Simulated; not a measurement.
# Ag4Ho2, PBE +U: a self-consistent calculation at fixed positions

Program: an electronic-structure code (development build), plane waves with its own PAW datasets. The cell matches entry 1509819 of the Crystallography Open Database, at 0.984 times its volume per atom.

## Input

Lengths are in Å, energies in eV and positions fractional. Keys for the starting density, mixing and convergence are left out.

```yaml
crystal:
  lattice:
    - [-3.64923451, 3.64923451, 9.10667516]
    - [1.82461725, -1.82461725, 4.55333758]
    - [1.82461725, 1.82461725, -4.55333758]
  atoms:
    - { symbol: Ag, position: [0.163, 0.326, 0.0], spin: 0.0 }
    - { symbol: Ag, position: [0.663, 0.326, 0.0], spin: 0.0 }
    - { symbol: Ag, position: [0.337, 0.674, 0.0], spin: 0.0 }
    - { symbol: Ag, position: [0.837, 0.674, 0.0], spin: 0.0 }
    - { symbol: Ho, position: [0.0, 0.0, 0.0], spin: 4.0 }
    - { symbol: Ho, position: [0.5, 0.0, 0.0], spin: 4.0 }
kpoints:
  mp_grid: { grid: [3, 5, 7], shift: [0.0, 0.0, 0.5] }
magnetization:
  spin_polarized: true
scf:
  occupations: { method: fermi_dirac }
  lower_state_search: full
hamiltonian:
  pseudopotentials: { kind: paw }
  xc: pbe
  hubbard:
    projectors: all-electron-ortho-atomic
    sites: [{ species: Ho, l: f, u_eff: 4.94 }]
basis:
  ecutwfc: 420
```

## Result

- Free energy: -53001.3312 eV per cell, -8833.5552 eV per atom (its zero depends on the PAW datasets)
- Energy extrapolated to zero smearing: -53001.2827 eV per cell
- Valence electrons: 118
- k-points at the start of the run: 53 (the crystal's symmetry wasn't imposed)
- Spin: collinear
- Total spin moment of the cell: about 0.0 μB

Electrons near each atom are the smooth valence density's integral over a sphere (radii in Å: Ag 1.40, Ho 1.40). The spheres may overlap, only waves up to 11 Å⁻¹ are summed, and the values aren't ionic charges. The spin moments are the program's own, from other spheres that don't overlap.

| Atom | Electrons | Spin moment, μB |
|---|---|---|
| Ag 1 | 18.16 | 0.00 |
| Ag 2 | 18.16 | 0.00 |
| Ag 3 | 18.16 | 0.00 |
| Ag 4 | 18.16 | 0.00 |
| Ho 5 | 18.80 | -4.03 |
| Ho 6 | 18.80 | 4.03 |

Long-wave Fourier components of the smooth valence density, as its integral over the cell times exp(-iG·r), in electrons:

| h k l | d, Å | Re | Im |
|---|---|---|---|
| 2 1 -1 | 4.553 | -2.87 | 0.00 |
| 2 0 0 | 3.387 | 3.69 | 0.00 |
| 0 1 -1 | 3.387 | 3.68 | 0.00 |
| 2 0 -1 | 3.387 | 3.68 | 0.00 |
| 0 1 0 | 3.387 | 3.68 | 0.00 |
| 2 -1 0 | 2.580 | 68.3 | 0.00 |
| 0 0 1 | 2.580 | 68.3 | 0.00 |
| 4 1 -1 | 2.334 | 61.5 | 0.00 |
| 2 2 -2 | 2.334 | 61.5 | 0.00 |
| 4 1 -2 | 2.334 | 61.5 | 0.00 |
| 2 2 -1 | 2.334 | 61.5 | 0.00 |
| 4 2 -2 | 2.277 | 8.20 | 0.00 |
| 4 0 -1 | 2.245 | -1.04 | 0.00 |
| 0 2 -1 | 2.245 | -1.04 | 0.00 |

This state isn't known to be the ground state. An open f shell has many self-consistent states, and a run often ends in a higher one.
